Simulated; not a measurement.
# Tb3Ge4Ru2, r2SCAN: a self-consistent calculation at fixed positions

Program: an electronic-structure code (development build), plane waves with its own PAW datasets. The cell is a known structure type with other elements put in, then strained and with its atoms displaced. It was generated, and needn't be a real material.

## Input

Lengths are in Å, energies in eV and positions fractional. Keys for the starting density, mixing and convergence are left out.

```yaml
crystal:
  lattice:
    - [-0.087555, 0.022852, 4.388562]
    - [2.919266, -7.710217, -0.095152]
    - [5.292873, -0.191616, 2.083808]
  atoms:
    - { symbol: Tb, position: [0.621864, 0.708167, 0.770705], spin: 6.0 }
    - { symbol: Tb, position: [0.378284, 0.299396, 0.240386], spin: 6.0 }
    - { symbol: Ge, position: [0.866413, 0.632679, 0.229728] }
    - { symbol: Ge, position: [0.092779, 0.384709, 0.731169] }
    - { symbol: Ge, position: [0.208041, 0.927308, 0.507374] }
    - { symbol: Ge, position: [0.729554, 0.056467, 0.558835] }
    - { symbol: Ru, position: [0.338952, 0.691446, 0.358333], spin: 2.0 }
    - { symbol: Ru, position: [0.672615, 0.301747, 0.624234], spin: 2.0 }
    - { symbol: Tb, position: [0.002374, 0.9995, 0.021637], spin: 6.0 }
kpoints:
  mp_grid: { grid: [5, 3, 4], shift: [0.5, 0.0, 0.0] }
magnetization:
  spin_polarized: true
scf:
  occupations: { method: fermi_dirac, width: 0.1494 }
hamiltonian:
  pseudopotentials: { kind: paw }
  xc: r2scan
basis:
  ecutwfc: 500
```

## Result

- Free energy: -58868.1217 eV per cell, -6540.9024 eV per atom (its zero depends on the PAW datasets)
- Energy extrapolated to zero smearing: -58867.8448 eV per cell
- Valence electrons: 145
- k-points at the start of the run: 31
- Spin: collinear
- Total spin moment of the cell: about 18.3 μB

Electrons near each atom are the smooth valence density's integral over a sphere (radii in Å: Tb 1.40, Ge 1.40, Ru 1.40). The spheres may overlap, only waves up to 11 Å⁻¹ are summed, and the values aren't ionic charges. The spin moments are the program's own, from other spheres that don't overlap.

| Atom | Electrons | Spin moment, μB |
|---|---|---|
| Tb 1 | 16.87 | 6.01 |
| Tb 2 | 16.77 | 6.01 |
| Ge 3 | 13.29 | -0.01 |
| Ge 4 | 13.28 | -0.01 |
| Ge 5 | 13.48 | -0.02 |
| Ge 6 | 13.69 | -0.01 |
| Ru 7 | 15.42 | -0.05 |
| Ru 8 | 15.50 | -0.02 |
| Tb 9 | 16.73 | 5.97 |

Long-wave Fourier components of the smooth valence density, as its integral over the cell times exp(-iG·r), in electrons:

| h k l | d, Å | Re | Im |
|---|---|---|---|
| 0 1 0 | 7.593 | 2.94 | 2.34 |
| 0 1 1 | 5.139 | 6.41 | 6.02 |
| 0 0 1 | 4.917 | -22.7 | 1.79 |
| 1 0 0 | 4.058 | 0.14 | 2.73 |
| 1 0 1 | 3.955 | -5.54 | 2.24 |
| 1 -1 0 | 3.858 | 13.0 | -0.20 |
| 0 2 1 | 3.805 | -7.35 | -1.69 |
| 0 2 0 | 3.797 | -12.0 | 1.93 |
| 1 1 1 | 3.744 | 5.73 | -4.27 |
| 0 1 -1 | 3.546 | -8.28 | -0.21 |
| 1 1 0 | 3.352 | 10.5 | 0.60 |
| 1 -1 1 | 3.311 | 7.20 | -8.29 |
| 1 -2 0 | 3.039 | 9.98 | -5.77 |
| 1 2 1 | 2.969 | 3.06 | -4.70 |

This state isn't known to be the ground state. An open f shell has many self-consistent states, and a run often ends in a higher one.
